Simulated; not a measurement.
# ReAg2Cl6, PBE +U: a self-consistent calculation at fixed positions

Program: an electronic-structure code (development build), plane waves with its own PAW datasets. The cell is strained, with displaced atoms. It was generated, and needn't be a real material.

## Input

Lengths are in Å, energies in eV and positions fractional. Keys for the starting density, mixing and convergence are left out.

```yaml
crystal:
  lattice:
    - [6.360729, 0.175913, 0.08894]
    - [-3.028019, 5.505614, 0.044542]
    - [-3.054123, 1.863771, 5.685997]
  atoms:
    - { symbol: Re, position: [0.492782, 0.498361, 0.515025] }
    - { symbol: Ag, position: [0.766471, 0.242221, 0.266013] }
    - { symbol: Ag, position: [0.245376, 0.779831, 0.701398] }
    - { symbol: Cl, position: [0.368699, 0.217526, 0.241967] }
    - { symbol: Cl, position: [0.753533, 0.852437, 0.278177] }
    - { symbol: Cl, position: [0.163244, 0.6145, 0.272436] }
    - { symbol: Cl, position: [0.626927, 0.714199, 0.776832] }
    - { symbol: Cl, position: [0.268493, 0.178938, 0.717846] }
    - { symbol: Cl, position: [0.83346, 0.361441, 0.749636] }
kpoints:
  mp_grid: { grid: [4, 4, 3], shift: [0.5, 0.0, 0.5] }
magnetization:
  spin_polarized: true
scf:
  occupations: { method: methfessel_paxton, width: 0.1108 }
hamiltonian:
  pseudopotentials: { kind: paw }
  xc: pbe
  hubbard:
    projectors: all-electron-ortho-atomic
    sites:
      - { species: Re, l: d, u_eff: 0.65 }
      - { species: Cl, l: p, u_eff: 0.0 }
    v: [{ species: [Re, Cl], l: [d, p], v: 0.59, r_cut: 2.527 }]
basis:
  ecutwfc: 420
```

## Result

- Free energy: -32529.7620 eV per cell, -3614.4180 eV per atom (its zero depends on the PAW datasets)
- Energy extrapolated to zero smearing: -32529.7620 eV per cell
- Valence electrons: 95
- k-points at the start of the run: 24
- Spin: collinear
- Total spin moment of the cell: about 3.0 μB

Electrons near each atom are the smooth valence density's integral over a sphere (radii in Å: Re 1.40, Ag 1.40, Cl 1.28). The spheres may overlap, only waves up to 11 Å⁻¹ are summed, and the values aren't ionic charges. The spin moments are the program's own, from other spheres that don't overlap.

| Atom | Electrons | Spin moment, μB |
|---|---|---|
| Re 1 | 13.89 | 1.36 |
| Ag 2 | 18.04 | 0.03 |
| Ag 3 | 17.91 | 0.04 |
| Cl 4 | 6.21 | 0.00 |
| Cl 5 | 6.30 | 0.06 |
| Cl 6 | 6.36 | 0.10 |
| Cl 7 | 6.27 | 0.04 |
| Cl 8 | 6.48 | 0.12 |
| Cl 9 | 6.27 | 0.07 |

Long-wave Fourier components of the smooth valence density, as its integral over the cell times exp(-iG·r), in electrons:

| h k l | d, Å | Re | Im |
|---|---|---|---|
| 0 0 1 | 5.697 | -20.7 | 0.33 |
| 1 0 0 | 5.431 | -12.5 | -0.60 |
| 0 1 0 | 5.263 | -10.2 | -1.65 |
| 1 -1 -1 | 5.136 | -12.4 | -2.80 |
| 0 1 1 | 4.741 | -14.8 | -4.35 |
| 1 0 -1 | 4.635 | -14.6 | 7.85 |
| 1 -1 0 | 4.579 | -13.7 | -1.20 |
| 1 0 1 | 3.474 | 30.0 | 1.54 |
| 0 1 -1 | 3.345 | 29.2 | -1.20 |
| 1 -1 -2 | 3.338 | 33.7 | -1.52 |
| 1 1 0 | 3.291 | 25.3 | -2.26 |
| 2 -1 -1 | 3.176 | 22.1 | -1.12 |
| 1 -2 -1 | 3.139 | 27.3 | 3.29 |
| 0 1 2 | 2.955 | -3.67 | 2.41 |

This state isn't known to be the ground state.
